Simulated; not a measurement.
# F4K4, B3LYP: a self-consistent calculation at fixed positions

Program: an electronic-structure code (development build), plane waves with its own PAW datasets. The cell is a known structure type with other elements put in, then strained and with its atoms displaced. It was generated, and needn't be a real material.

## Input

Lengths are in Å, energies in eV and positions fractional. Keys for the starting density, mixing and convergence are left out.

```yaml
crystal:
  lattice:
    - [4.993928, -0.040628, -0.010687]
    - [-2.532149, 4.458743, 0.019331]
    - [-0.02332, 0.035245, 10.570687]
  atoms:
    - { symbol: F, position: [0.337826, 0.666427, 0.636023] }
    - { symbol: F, position: [0.661638, 0.334817, 0.137869] }
    - { symbol: F, position: [0.324066, 0.665257, 0.869139] }
    - { symbol: F, position: [0.688152, 0.33439, 0.36809] }
    - { symbol: K, position: [0.338128, 0.673741, 0.248877] }
    - { symbol: K, position: [0.661619, 0.325602, 0.749247] }
    - { symbol: K, position: [0.994704, 0.994184, 0.000283] }
    - { symbol: K, position: [0.008477, 0.990916, 0.499067] }
kpoints:
  mp_grid: { grid: [3, 3, 1], shift: [0, 0, 0] }
magnetization:
  spin_polarized: false
scf:
  occupations: { method: fermi_dirac }
hamiltonian:
  pseudopotentials: { kind: paw }
  xc: b3lyp
basis:
  ecutwfc: 420
```

## Result

The hybrid ran on the mesh above. Its free energy and density were then corrected to a 4×4×2 mesh, by adding the change that a BLYP run showed between the two meshes.

- Free energy: -9425.8341 eV per cell, -1178.2293 eV per atom (its zero depends on the PAW datasets)
- Valence electrons: 64
- k-points at the start of the run: 5
- Spin: not polarised

Electrons near each atom are the smooth valence density's integral over a sphere (radii in Å: F 0.96, K 1.40). The spheres may overlap, only waves up to 11 Å⁻¹ are summed, and the values aren't ionic charges.

| Atom | Electrons |
|---|---|
| F 1 | 6.65 |
| F 2 | 6.65 |
| F 3 | 6.65 |
| F 4 | 6.65 |
| K 5 | 7.76 |
| K 6 | 7.76 |
| K 7 | 7.76 |
| K 8 | 7.76 |

Long-wave Fourier components of the smooth valence density, as its integral over the cell times exp(-iG·r), in electrons:

| h k l | d, Å | Re | Im |
|---|---|---|---|
| 0 0 1 | 10.570 | -0.01 | -0.15 |
| 0 0 2 | 5.285 | -2.95 | 0.00 |
| 0 1 0 | 4.438 | -6.42 | 0.62 |
| 1 -1 0 | 4.382 | -7.56 | -0.46 |
| 1 0 0 | 4.322 | -6.33 | 0.06 |
| 0 1 1 | 4.101 | -5.49 | 0.26 |
| 0 1 -1 | 4.083 | 5.43 | 0.18 |
| 1 -1 -1 | 4.058 | 5.98 | 0.22 |
| 1 -1 1 | 4.038 | -5.24 | 0.68 |
| 1 0 -1 | 4.002 | -6.56 | 0.01 |
| 1 0 1 | 4.000 | 5.95 | -0.66 |
| 0 0 3 | 3.523 | -0.08 | 0.14 |
| 0 1 2 | 3.409 | 17.8 | 0.75 |
| 0 1 -2 | 3.388 | 17.6 | 0.68 |

This state isn't known to be the ground state.
